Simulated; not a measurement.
# Sn4S8Mn2, r2SCAN: a self-consistent calculation at fixed positions

Program: an electronic-structure code (development build), plane waves with its own PAW datasets. The cell is a known structure type with other elements put in, then strained and with its atoms displaced. It was generated, and needn't be a real material.

## Input

Lengths are in Å, energies in eV and positions fractional. Keys for the starting density, mixing and convergence are left out.

```yaml
crystal:
  lattice:
    - [0.090469, 5.565875, 5.572092]
    - [5.451304, 0.171876, 5.490685]
    - [5.557299, 5.590463, 0.065881]
  atoms:
    - { symbol: Sn, position: [0.618272, 0.626012, 0.636782] }
    - { symbol: Sn, position: [0.120979, 0.625048, 0.614495] }
    - { symbol: Sn, position: [0.632498, 0.626251, 0.11771] }
    - { symbol: Sn, position: [0.625003, 0.110105, 0.625783] }
    - { symbol: S, position: [0.377288, 0.380877, 0.38135] }
    - { symbol: S, position: [0.387919, 0.870725, 0.867514] }
    - { symbol: S, position: [0.378422, 0.381715, 0.867573] }
    - { symbol: S, position: [0.873685, 0.392293, 0.875182] }
    - { symbol: S, position: [0.859656, 0.374822, 0.371414] }
    - { symbol: S, position: [0.87318, 0.877077, 0.868959] }
    - { symbol: S, position: [0.387957, 0.859372, 0.375077] }
    - { symbol: S, position: [0.872629, 0.869786, 0.387155] }
    - { symbol: Mn, position: [0.996109, 0.00419, 0.012606] }
    - { symbol: Mn, position: [0.243749, 0.258739, 0.245196] }
kpoints:
  mp_grid: { grid: [3, 3, 3], shift: [0.0, 0.5, 0.0] }
magnetization:
  spin_polarized: false
scf:
  occupations: { method: cold, width: 0.1625 }
  lower_state_search: "off"
hamiltonian:
  pseudopotentials: { kind: paw }
  xc: r2scan
basis:
  ecutwfc: 500
```

## Result

- Free energy: -39210.0592 eV per cell, -2800.7185 eV per atom (its zero depends on the PAW datasets)
- Energy extrapolated to zero smearing: -39210.0613 eV per cell
- Valence electrons: 134
- k-points at the start of the run: 14
- Spin: not polarised

Electrons near each atom are the smooth valence density's integral over a sphere (radii in Å: Sn 1.40, S 1.32, Mn 1.40). The spheres may overlap, only waves up to 11 Å⁻¹ are summed, and the values aren't ionic charges.

| Atom | Electrons |
|---|---|
| Sn 1 | 12.10 |
| Sn 2 | 12.12 |
| Sn 3 | 12.12 |
| Sn 4 | 12.12 |
| S 5 | 5.30 |
| S 6 | 5.33 |
| S 7 | 5.28 |
| S 8 | 5.35 |
| S 9 | 5.28 |
| S 10 | 5.26 |
| S 11 | 5.28 |
| S 12 | 5.36 |
| Mn 13 | 14.13 |
| Mn 14 | 14.10 |

Long-wave Fourier components of the smooth valence density, as its integral over the cell times exp(-iG·r), in electrons:

| h k l | d, Å | Re | Im |
|---|---|---|---|
| 1 1 1 | 6.457 | -3.24 | -7.50 |
| 0 0 1 | 6.356 | -3.23 | 3.55 |
| 1 0 0 | 6.316 | -3.68 | 5.08 |
| 0 1 0 | 6.193 | -4.31 | 5.05 |
| 1 1 0 | 5.497 | -1.42 | 0.20 |
| 1 0 1 | 5.488 | -0.82 | -1.67 |
| 0 1 1 | 5.456 | -2.12 | -1.03 |
| 1 1 2 | 3.941 | 23.3 | 2.57 |
| 2 1 1 | 3.937 | 23.6 | -1.94 |
| 1 0 -1 | 3.879 | 23.4 | 3.62 |
| 1 2 1 | 3.866 | 23.5 | -1.31 |
| 0 1 -1 | 3.833 | 23.4 | -1.17 |
| 1 -1 0 | 3.802 | 23.3 | 2.87 |
| 2 1 2 | 3.365 | 24.0 | -24.6 |

This state isn't known to be the ground state.
